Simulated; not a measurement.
# Pb4Li2O10, RPBE: a self-consistent calculation at fixed positions

Program: an electronic-structure code (development build), plane waves with its own PAW datasets. The cell is a known structure type with other elements put in, at an estimated volume. It was generated, and needn't be a real material.

## Input

Lengths are in Å, energies in eV and positions fractional. Keys for the starting density, mixing and convergence are left out.

```yaml
crystal:
  lattice:
    - [0.0, 5.644569, 0.0]
    - [6.958847, -2.822284, 0.0]
    - [3.020861, 0.0, -6.422863]
  atoms:
    - { symbol: Pb, position: [0.02039, 0.04078, 0.73307] }
    - { symbol: Pb, position: [0.97961, 0.95922, 0.26693] }
    - { symbol: Pb, position: [0.35691, 0.71382, 0.11279] }
    - { symbol: Pb, position: [0.64309, 0.28618, 0.88721] }
    - { symbol: Li, position: [0.32999, 0.65998, 0.6595] }
    - { symbol: Li, position: [0.67001, 0.34002, 0.3405] }
    - { symbol: O, position: [0.4074, 0.8148, 0.4072] }
    - { symbol: O, position: [0.5926, 0.1852, 0.5928] }
    - { symbol: O, position: [0.2043, 0.4086, 0.7042] }
    - { symbol: O, position: [0.7957, 0.5914, 0.2958] }
    - { symbol: O, position: [0.5842, 0.7034, 0.7728] }
    - { symbol: O, position: [0.8808, 0.2966, 0.2272] }
    - { symbol: O, position: [0.4158, 0.2966, 0.2272] }
    - { symbol: O, position: [0.1192, 0.7034, 0.7728] }
    - { symbol: O, position: [0.2474, 0.0, 0.0] }
    - { symbol: O, position: [0.7526, 0.0, 0.0] }
kpoints:
  mp_grid: { grid: [4, 3, 3], shift: [0.0, 0.5, 0.5] }
magnetization:
  spin_polarized: false
scf:
  occupations: { method: fermi_dirac }
  lower_state_search: "off"
hamiltonian:
  pseudopotentials: { kind: paw }
  xc: rpbe
basis:
  ecutwfc: 420
```

## Result

- Free energy: -53766.0273 eV per cell, -3360.3767 eV per atom (its zero depends on the PAW datasets)
- Energy extrapolated to zero smearing: -53765.6579 eV per cell
- Valence electrons: 122
- k-points at the start of the run: 19
- Spin: not polarised

Electrons near each atom are the smooth valence density's integral over a sphere (radii in Å: Pb 1.40, Li 1.40, O 0.95). The spheres may overlap, only waves up to 11 Å⁻¹ are summed, and the values aren't ionic charges.

| Atom | Electrons |
|---|---|
| Pb 1 | 11.78 |
| Pb 2 | 11.78 |
| Pb 3 | 11.72 |
| Pb 4 | 11.72 |
| Li 5 | 7.06 |
| Li 6 | 7.06 |
| O 7 | 5.37 |
| O 8 | 5.37 |
| O 9 | 5.38 |
| O 10 | 5.38 |
| O 11 | 5.35 |
| O 12 | 5.35 |
| O 13 | 5.35 |
| O 14 | 5.35 |
| O 15 | 5.64 |
| O 16 | 5.64 |

Long-wave Fourier components of the smooth valence density, as its integral over the cell times exp(-iG·r), in electrons:

| h k l | d, Å | Re | Im |
|---|---|---|---|
| 0 0 1 | 6.423 | 14.3 | 0.00 |
| 0 1 0 | 6.297 | 14.2 | 0.00 |
| 0 1 1 | 5.933 | 11.3 | 0.00 |
| 1 0 0 | 5.151 | -1.72 | 0.00 |
| 1 -1 0 | 5.151 | -1.72 | 0.00 |
| 1 0 1 | 4.410 | 0.38 | 0.00 |
| 1 -1 -1 | 4.410 | 0.38 | 0.00 |
| 0 1 -1 | 3.766 | 0.35 | 0.00 |
| 1 0 -1 | 3.715 | -7.26 | 0.00 |
| 1 -1 1 | 3.715 | -7.26 | 0.00 |
| 0 1 2 | 3.534 | 10.0 | 0.00 |
| 1 1 1 | 3.518 | -0.38 | 0.00 |
| 1 -2 -1 | 3.518 | -0.38 | 0.00 |
| 0 2 1 | 3.471 | 12.2 | 0.00 |

This state isn't known to be the ground state.
